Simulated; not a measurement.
# Sr2RuO4Ag6Mg2, r2SCAN: a self-consistent calculation at fixed positions

Program: an electronic-structure code (development build), plane waves with its own PAW datasets. The cell is a stack of two films. It was generated, and needn't be a real material.

## Input

Lengths are in Å, energies in eV and positions fractional. Keys for the starting density, mixing and convergence are left out.

```yaml
crystal:
  lattice:
    - [3.9766, -0.126597, -0.052986]
    - [0.126597, -3.866607, 0.084841]
    - [-0.203807, -0.326334, 14.84455]
  atoms:
    - { symbol: Sr, position: [0.906755, 0.9507, 0.327218] }
    - { symbol: Sr, position: [0.427205, 0.378761, 0.161345] }
    - { symbol: Ru, position: [0.927254, 0.86879, 0.053338] }
    - { symbol: O, position: [0.937748, 0.419351, 0.06485] }
    - { symbol: O, position: [0.394637, 0.905674, 0.042012] }
    - { symbol: O, position: [0.909381, 0.939114, 0.185037] }
    - { symbol: O, position: [0.45157, 0.418979, 0.319199] }
    - { symbol: Ag, position: [0.738997, 0.07504, 0.631944] }
    - { symbol: Ag, position: [0.695461, 0.109204, 0.909699] }
    - { symbol: Ag, position: [0.778599, 0.579719, 0.485323] }
    - { symbol: Ag, position: [0.669486, 0.568533, 0.782208] }
    - { symbol: Ag, position: [0.225454, 0.049088, 0.487639] }
    - { symbol: Ag, position: [0.210208, 0.102491, 0.768186] }
    - { symbol: Mg, position: [0.181359, 0.569545, 0.624999] }
    - { symbol: Mg, position: [0.203635, 0.530591, 0.901128] }
kpoints:
  mp_grid: { grid: [5, 5, 2], shift: [0.5, 0.5, 0.5] }
magnetization:
  spin_polarized: false
scf:
  occupations: { method: fermi_dirac }
  lower_state_search: "off"
hamiltonian:
  pseudopotentials: { kind: paw }
  xc: r2scan
basis:
  ecutwfc: 500
```

## Result

- Free energy: -64751.7302 eV per cell, -4316.7820 eV per atom (its zero depends on the PAW datasets)
- Energy extrapolated to zero smearing: -64751.6205 eV per cell
- Valence electrons: 194
- k-points at the start of the run: 25
- Spin: not polarised

Electrons near each atom are the smooth valence density's integral over a sphere (radii in Å: Sr 1.40, Ru 1.40, O 0.95, Ag 1.40, Mg 1.40). The spheres may overlap, only waves up to 11 Å⁻¹ are summed, and the values aren't ionic charges.

| Atom | Electrons |
|---|---|
| Sr 1 | 8.29 |
| Sr 2 | 8.21 |
| Ru 3 | 16.19 |
| O 4 | 5.88 |
| O 5 | 5.74 |
| O 6 | 5.74 |
| O 7 | 5.57 |
| Ag 8 | 18.22 |
| Ag 9 | 18.42 |
| Ag 10 | 18.23 |
| Ag 11 | 18.34 |
| Ag 12 | 18.22 |
| Ag 13 | 18.31 |
| Mg 14 | 9.17 |
| Mg 15 | 9.19 |

Long-wave Fourier components of the smooth valence density, as its integral over the cell times exp(-iG·r), in electrons:

| h k l | d, Å | Re | Im |
|---|---|---|---|
| 0 0 1 | 14.829 | -0.75 | 33.5 |
| 0 0 2 | 7.415 | 14.2 | -1.66 |
| 0 0 3 | 4.943 | -18.9 | -13.1 |
| 1 0 0 | 3.969 | 11.2 | 18.5 |
| 1 0 -1 | 3.862 | 2.53 | 11.1 |
| 0 1 0 | 3.858 | 18.3 | -5.39 |
| 1 0 1 | 3.806 | -4.70 | -2.83 |
| 0 1 1 | 3.775 | 13.0 | 1.74 |
| 0 0 4 | 3.707 | 10.5 | -10.1 |
| 0 1 -1 | 3.693 | -6.41 | -1.05 |
| 1 0 -2 | 3.543 | 12.6 | 16.1 |
| 0 1 2 | 3.487 | 13.3 | 2.84 |
| 1 0 2 | 3.458 | 14.3 | -6.52 |
| 0 1 -2 | 3.361 | 2.14 | 17.8 |

This state isn't known to be the ground state.
